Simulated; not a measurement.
# TiS2Li, r2SCAN: a self-consistent calculation at fixed positions

Program: an electronic-structure code (development build), plane waves with its own PAW datasets. The cell is a known structure type with other elements put in, then strained and with its atoms displaced. It was generated, and needn't be a real material.

## Input

Lengths are in Å, energies in eV and positions fractional. Keys for the starting density, mixing and convergence are left out.

```yaml
crystal:
  lattice:
    - [1.678363, 3.138702, 0.022097]
    - [-1.889737, 3.260739, -0.029402]
    - [0.089706, -0.007346, 6.156434]
  atoms:
    - { symbol: Ti, position: [0.005267, 0.005999, 0.991465] }
    - { symbol: S, position: [0.313853, 0.330909, 0.241003] }
    - { symbol: S, position: [0.68549, 0.662767, 0.778437] }
    - { symbol: Li, position: [0.00443, 0.994551, 0.493932] }
kpoints:
  mp_grid: { grid: [6, 6, 3], shift: [0.0, 0.0, 0.0] }
magnetization:
  spin_polarized: true
scf:
  occupations: { method: tetrahedron }
hamiltonian:
  pseudopotentials: { kind: paw }
  xc: r2scan
basis:
  ecutwfc: 500
```

## Result

- Free energy: -4527.4188 eV per cell, -1131.8547 eV per atom (its zero depends on the PAW datasets)
- Valence electrons: 27
- k-points at the start of the run: 56
- Spin: collinear
- Total spin moment of the cell: about 1.0 μB

Electrons near each atom are the smooth valence density's integral over a sphere (radii in Å: Ti 1.40, S 1.32, Li 1.40). The spheres may overlap, only waves up to 11 Å⁻¹ are summed, and the values aren't ionic charges. The spin moments are the program's own, from other spheres that don't overlap.

| Atom | Electrons | Spin moment, μB |
|---|---|---|
| Ti 1 | 10.81 | 0.76 |
| S 2 | 5.39 | -0.03 |
| S 3 | 5.47 | -0.02 |
| Li 4 | 2.62 | 0.01 |

Long-wave Fourier components of the smooth valence density, as the integral over the cell of the density times exp(-iG·r), in electrons:

| h k l | d, Å | Re | Im |
|---|---|---|---|
| 0 0 1 | 6.154 | 8.96 | 0.35 |
| 0 1 0 | 3.203 | 6.50 | -0.28 |
| 1 1 0 | 3.194 | 5.92 | -0.62 |
| 0 0 2 | 3.077 | 3.73 | 1.61 |
| 1 0 0 | 3.025 | 6.99 | -0.30 |
| 0 1 -1 | 2.873 | 9.11 | -0.31 |
| 1 1 -1 | 2.836 | 0.92 | -1.17 |
| 1 1 1 | 2.834 | 8.62 | -0.35 |
| 0 1 1 | 2.811 | 0.76 | 0.16 |
| 1 0 1 | 2.741 | 0.72 | 0.38 |
| 1 0 -1 | 2.689 | 8.52 | -0.21 |
| 0 1 -2 | 2.249 | 8.85 | -0.63 |
| 1 1 -2 | 2.217 | 7.76 | -0.94 |
| 1 1 2 | 2.215 | 8.85 | 0.16 |

This state isn't known to be the ground state.
